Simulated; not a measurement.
# NSSeCl6Sb, PBE: a self-consistent calculation at fixed positions

Program: an electronic-structure code (development build), plane waves with its own PAW datasets. The cell is a crystal's, with a point defect. It was generated, and needn't be a real material.

## Input

Lengths are in Å, energies in eV and positions fractional. Keys for the starting density, mixing and convergence are left out.

```yaml
crystal:
  lattice:
    - [-0.044841, -0.007757, 6.983191]
    - [4.642583, -4.002312, 3.466482]
    - [4.61795, 3.921315, -3.52546]
  atoms:
    - { symbol: "N", position: [0.99679, 0.503813, 0.509078] }
    - { symbol: S, position: [0.178614, 0.300672, 0.680585] }
    - { symbol: Se, position: [0.818913, 0.6813, 0.320215] }
    - { symbol: Cl, position: [0.296688, 0.71744, 0.305389] }
    - { symbol: Cl, position: [0.708823, 0.292901, 0.703569] }
    - { symbol: Sb, position: [0.986641, 0.016293, 0.002074] }
    - { symbol: Cl, position: [0.252464, 0.156471, 0.176771] }
    - { symbol: Cl, position: [0.234973, 0.825273, 0.828632] }
    - { symbol: Cl, position: [0.770513, 0.179191, 0.179276] }
    - { symbol: Cl, position: [0.781693, 0.81009, 0.844008] }
kpoints:
  mp_grid: { grid: [4, 3, 3], shift: [0.0, 0.5, 0.5] }
magnetization:
  spin_polarized: true
scf:
  occupations: { method: fermi_dirac }
hamiltonian:
  pseudopotentials: { kind: paw }
  xc: pbe
total_charge: 1
basis:
  ecutwfc: 420
```

## Result

- Free energy: -19719.8867 eV per cell, -1971.9887 eV per atom (its zero depends on the PAW datasets)
- Energy extrapolated to zero smearing: -19719.7757 eV per cell
- Valence electrons: 83
- k-points at the start of the run: 19
- Spin: collinear, with every site's spin moment under 0.01 μB

Electrons near each atom are the smooth valence density's integral over a sphere (radii in Å: N 1.02, S 1.32, Se 1.40, Cl 1.28, Sb 1.40). The spheres may overlap, only waves up to 11 Å⁻¹ are summed, and the values aren't ionic charges.

| Atom | Electrons |
|---|---|
| N 1 | 5.82 |
| S 2 | 5.80 |
| Se 3 | 15.96 |
| Cl 4 | 6.14 |
| Cl 5 | 6.20 |
| Sb 6 | 13.53 |
| Cl 7 | 6.24 |
| Cl 8 | 6.16 |
| Cl 9 | 6.26 |
| Cl 10 | 6.19 |

Long-wave Fourier components of the smooth valence density, as its integral over the cell times exp(-iG·r), in electrons:

| h k l | d, Å | Re | Im |
|---|---|---|---|
| 0 1 0 | 6.069 | 8.62 | 7.76 |
| 0 0 1 | 5.965 | 7.64 | -8.76 |
| 1 0 -1 | 5.610 | 1.76 | 0.29 |
| 1 1 0 | 5.541 | 2.15 | -1.65 |
| 1 1 -1 | 5.242 | 22.3 | -7.86 |
| 1 0 0 | 5.230 | 23.1 | 9.35 |
| 0 1 1 | 4.629 | 30.9 | -1.91 |
| 0 1 -1 | 3.958 | 14.3 | -6.12 |
| 1 -1 -1 | 3.504 | 16.7 | 8.88 |
| 2 1 -1 | 3.491 | 19.8 | 1.79 |
| 1 2 0 | 3.474 | 15.8 | -9.78 |
| 1 0 -2 | 3.467 | 16.1 | -6.39 |
| 1 1 1 | 3.431 | 15.5 | 7.83 |
| 1 -1 0 | 3.247 | 8.54 | -6.56 |

This state isn't known to be the ground state.
